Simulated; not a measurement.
# Cu2La2Se2O2, r2SCAN: a self-consistent calculation at fixed positions

Program: an electronic-structure code (development build), plane waves with its own PAW datasets. The cell is strained, with displaced atoms. It was generated, and needn't be a real material.

## Input

Lengths are in Å, energies in eV and positions fractional. Keys for the starting density, mixing and convergence are left out.

```yaml
crystal:
  lattice:
    - [4.202443, -0.019219, 0.004589]
    - [-0.019219, 4.157899, -0.042011]
    - [0.009925, -0.090874, 8.793679]
  atoms:
    - { symbol: Cu, position: [0.226445, 0.765168, 0.495433] }
    - { symbol: Cu, position: [0.728142, 0.256681, 0.504748] }
    - { symbol: La, position: [0.230268, 0.248159, 0.137107] }
    - { symbol: La, position: [0.749582, 0.746178, 0.852877] }
    - { symbol: Se, position: [0.298974, 0.250862, 0.669741] }
    - { symbol: Se, position: [0.771103, 0.745087, 0.339482] }
    - { symbol: O, position: [0.253173, 0.723693, 0.009193] }
    - { symbol: O, position: [0.7486, 0.272004, 0.990697] }
kpoints:
  mp_grid: { grid: [4, 4, 2], shift: [0.0, 0.0, 0.0] }
magnetization:
  spin_polarized: true
scf:
  occupations: { method: fermi_dirac, width: 0.0117 }
hamiltonian:
  pseudopotentials: { kind: paw }
  xc: r2scan
basis:
  ecutwfc: 500
```

## Result

- Free energy: -37897.3156 eV per cell, -4737.1645 eV per atom (its zero depends on the PAW datasets)
- Energy extrapolated to zero smearing: -37897.3156 eV per cell
- Valence electrons: 104
- k-points at the start of the run: 20
- Spin: collinear, with every site's spin moment under 0.01 μB

Electrons near each atom are the smooth valence density's integral over a sphere (radii in Å: Cu 1.40, La 1.40, Se 1.40, O 0.95). The spheres may overlap, only waves up to 11 Å⁻¹ are summed, and the values aren't ionic charges.

| Atom | Electrons |
|---|---|
| Cu 1 | 18.50 |
| Cu 2 | 18.54 |
| La 3 | 8.18 |
| La 4 | 8.16 |
| Se 5 | 15.20 |
| Se 6 | 15.22 |
| O 7 | 5.70 |
| O 8 | 5.71 |

Long-wave Fourier components of the smooth valence density, as its integral over the cell times exp(-iG·r), in electrons:

| h k l | d, Å | Re | Im |
|---|---|---|---|
| 0 0 1 | 8.792 | -28.4 | 0.85 |
| 0 0 2 | 4.396 | 28.4 | 0.52 |
| 1 0 0 | 4.202 | -1.45 | 0.56 |
| 0 1 0 | 4.157 | -1.31 | -0.10 |
| 1 0 1 | 3.795 | 11.8 | -6.52 |
| 1 0 -1 | 3.788 | -9.64 | 4.28 |
| 0 1 -1 | 3.788 | -16.6 | -0.91 |
| 0 1 1 | 3.729 | 12.2 | -0.79 |
| 0 1 -2 | 3.052 | 27.6 | 0.81 |
| 1 0 2 | 3.041 | -25.0 | 4.25 |
| 1 0 -2 | 3.034 | 27.1 | -3.46 |
| 0 1 2 | 2.990 | -27.8 | 0.29 |
| 1 -1 0 | 2.969 | -8.52 | -10.6 |
| 1 1 0 | 2.942 | 9.17 | 6.04 |

This state isn't known to be the ground state.
